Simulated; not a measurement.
# Te13V2P4Na2, r2SCAN: a self-consistent calculation at fixed positions

Program: an electronic-structure code (development build), plane waves with its own PAW datasets. The cell is a crystal's, with a point defect. It was generated, and needn't be a real material.

## Input

Lengths are in Å, energies in eV and positions fractional. Keys for the starting density, mixing and convergence are left out.

```yaml
crystal:
  lattice:
    - [4.761081, 5.333856, 0.002757]
    - [4.745181, -5.319651, -0.004878]
    - [2.114699, -0.006827, -13.867297]
  atoms:
    - { symbol: Te, position: [0.680404, 0.628082, 0.144613] }
    - { symbol: Te, position: [0.681547, 0.635589, 0.645934] }
    - { symbol: Te, position: [0.366735, 0.306841, 0.351875] }
    - { symbol: Te, position: [0.363893, 0.31468, 0.85414] }
    - { symbol: Te, position: [0.020486, 0.985751, 0.999621] }
    - { symbol: Te, position: [0.015783, 0.983225, 0.501222] }
    - { symbol: Te, position: [0.856922, 0.525739, 0.407316] }
    - { symbol: Te, position: [0.858611, 0.527021, 0.909687] }
    - { symbol: Te, position: [0.478419, 0.147277, 0.084999] }
    - { symbol: Te, position: [0.475607, 0.135155, 0.590549] }
    - { symbol: Te, position: [0.17938, 0.547774, 0.616446] }
    - { symbol: Te, position: [0.45423, 0.810797, 0.385025] }
    - { symbol: Te, position: [0.452371, 0.819114, 0.889771] }
    - { symbol: V, position: [0.497308, 0.504008, 0.001859] }
    - { symbol: V, position: [0.504899, 0.497962, 0.50036] }
    - { symbol: P, position: [0.946352, 0.660374, 0.04909] }
    - { symbol: P, position: [0.950014, 0.654931, 0.537417] }
    - { symbol: P, position: [0.346298, 0.042342, 0.458845] }
    - { symbol: P, position: [0.335009, 0.058341, 0.957657] }
    - { symbol: Na, position: [0.888369, 0.107959, 0.247442] }
    - { symbol: Na, position: [0.889921, 0.111879, 0.752977] }
kpoints:
  mp_grid: { grid: [3, 3, 2], shift: [0.0, 0.0, 0.0] }
magnetization:
  spin_polarized: false
scf:
  occupations: { method: fermi_dirac }
  lower_state_search: "off"
hamiltonian:
  pseudopotentials: { kind: paw }
  xc: r2scan
basis:
  ecutwfc: 500
```

## Result

- Free energy: -102776.3394 eV per cell, -4894.1114 eV per atom (its zero depends on the PAW datasets)
- Energy extrapolated to zero smearing: -102776.1175 eV per cell
- Valence electrons: 272
- k-points at the start of the run: 10
- Spin: not polarised

Electrons near each atom are the smooth valence density's integral over a sphere (radii in Å: Te 1.40, V 1.40, P 1.39, Na 1.40). The spheres may overlap, only waves up to 11 Å⁻¹ are summed, and the values aren't ionic charges.

| Atom | Electrons |
|---|---|
| Te 1 | 14.37 |
| Te 2 | 14.25 |
| Te 3 | 14.28 |
| Te 4 | 14.36 |
| Te 5 | 14.40 |
| Te 6 | 14.33 |
| Te 7 | 14.31 |
| Te 8 | 14.20 |
| Te 9 | 14.32 |
| Te 10 | 14.28 |
| Te 11 | 14.32 |
| Te 12 | 14.35 |
| Te 13 | 14.33 |
| V 14 | 11.99 |
| V 15 | 12.04 |
| P 16 | 5.02 |
| P 17 | 5.40 |
| P 18 | 5.42 |
| P 19 | 5.61 |
| Na 20 | 8.04 |
| Na 21 | 8.05 |

Long-wave Fourier components of the smooth valence density, as its integral over the cell times exp(-iG·r), in electrons:

| h k l | d, Å | Re | Im |
|---|---|---|---|
| 0 0 1 | 13.867 | -10.4 | 10.0 |
| 1 0 0 | 7.059 | -41.9 | 4.70 |
| 0 1 0 | 7.036 | -21.8 | 4.42 |
| 0 0 2 | 6.933 | 65.1 | 13.9 |
| 1 0 1 | 6.598 | 4.51 | 12.8 |
| 0 1 1 | 6.585 | 6.88 | -11.9 |
| 1 0 -1 | 6.023 | -13.3 | 4.00 |
| 0 1 -1 | 6.005 | 11.7 | 3.42 |
| 1 -1 0 | 5.327 | 44.4 | -36.6 |
| 1 0 2 | 5.250 | 13.5 | -15.5 |
| 0 1 2 | 5.247 | 3.13 | 11.5 |
| 1 -1 -1 | 4.975 | 14.2 | -0.82 |
| 1 -1 1 | 4.970 | 0.12 | -13.1 |
| 1 1 0 | 4.699 | -11.9 | -13.7 |

This state isn't known to be the ground state.
